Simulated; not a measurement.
# NaNiO2, PBE0: a self-consistent calculation at fixed positions

Program: an electronic-structure code (development build), plane waves with its own PAW datasets. The cell is a known structure type with other elements put in, at an estimated volume. It was generated, and needn't be a real material.

## Input

Lengths are in Å, energies in eV and positions fractional. Keys for the starting density, mixing and convergence are left out.

```yaml
crystal:
  lattice:
    - [1.387517, 2.40325, 0.0]
    - [-1.387517, 2.40325, 0.0]
    - [0.0, -1.602167, 5.121749]
  atoms:
    - { symbol: Na, position: [0.0, 0.0, 0.0] }
    - { symbol: Ni, position: [0.5, 0.5, 0.5], spin: 2.0 }
    - { symbol: O, position: [0.228, 0.228, 0.684] }
    - { symbol: O, position: [0.772, 0.772, 0.316] }
kpoints:
  mp_grid: { grid: [7, 7, 4], shift: [0, 0, 0] }
magnetization:
  spin_polarized: true
scf:
  occupations: { method: fermi_dirac, width: 0.014 }
hamiltonian:
  pseudopotentials: { kind: paw }
  xc: pbe0
basis:
  ecutwfc: 420
```

## Result

- Free energy: -8458.6081 eV per cell, -2114.6520 eV per atom (its zero depends on the PAW datasets)
- Energy extrapolated to zero smearing: -8458.6081 eV per cell
- Valence electrons: 39
- k-points at the start of the run: 60
- Spin: collinear
- Total spin moment of the cell: about 1.0 μB

Electrons near each atom are the smooth valence density's integral over a sphere (radii in Å: Na 1.40, Ni 1.38, O 0.95). The spheres may overlap, only waves up to 11 Å⁻¹ are summed, and the values aren't ionic charges. The spin moments are the program's own, from other spheres that don't overlap.

| Atom | Electrons | Spin moment, μB |
|---|---|---|
| Na 1 | 8.73 | 0.00 |
| Ni 2 | 19.47 | 0.81 |
| O 3 | 5.86 | 0.08 |
| O 4 | 5.86 | 0.08 |

Long-wave Fourier components of the smooth valence density, as its integral over the cell times exp(-iG·r), in electrons:

| h k l | d, Å | Re | Im |
|---|---|---|---|
| 0 0 1 | 5.122 | -12.5 | 0.00 |
| 0 0 2 | 2.561 | 13.0 | 0.00 |
| 0 1 0 | 2.374 | -4.84 | 0.00 |
| 1 0 0 | 2.374 | -4.84 | 0.00 |
| 1 1 -1 | 2.374 | -4.80 | 0.00 |
| 0 1 -1 | 2.294 | 10.4 | 0.00 |
| 1 0 -1 | 2.294 | 10.4 | 0.00 |
| 1 1 0 | 2.294 | 10.4 | 0.00 |
| 0 1 1 | 2.037 | 21.4 | 0.00 |
| 1 0 1 | 2.037 | 21.4 | 0.00 |
| 1 1 -2 | 2.037 | 21.3 | 0.00 |
| 0 1 -2 | 1.893 | -1.30 | 0.00 |
| 1 0 -2 | 1.893 | -1.30 | 0.00 |
| 1 1 1 | 1.893 | -1.33 | 0.00 |

This state isn't known to be the ground state.
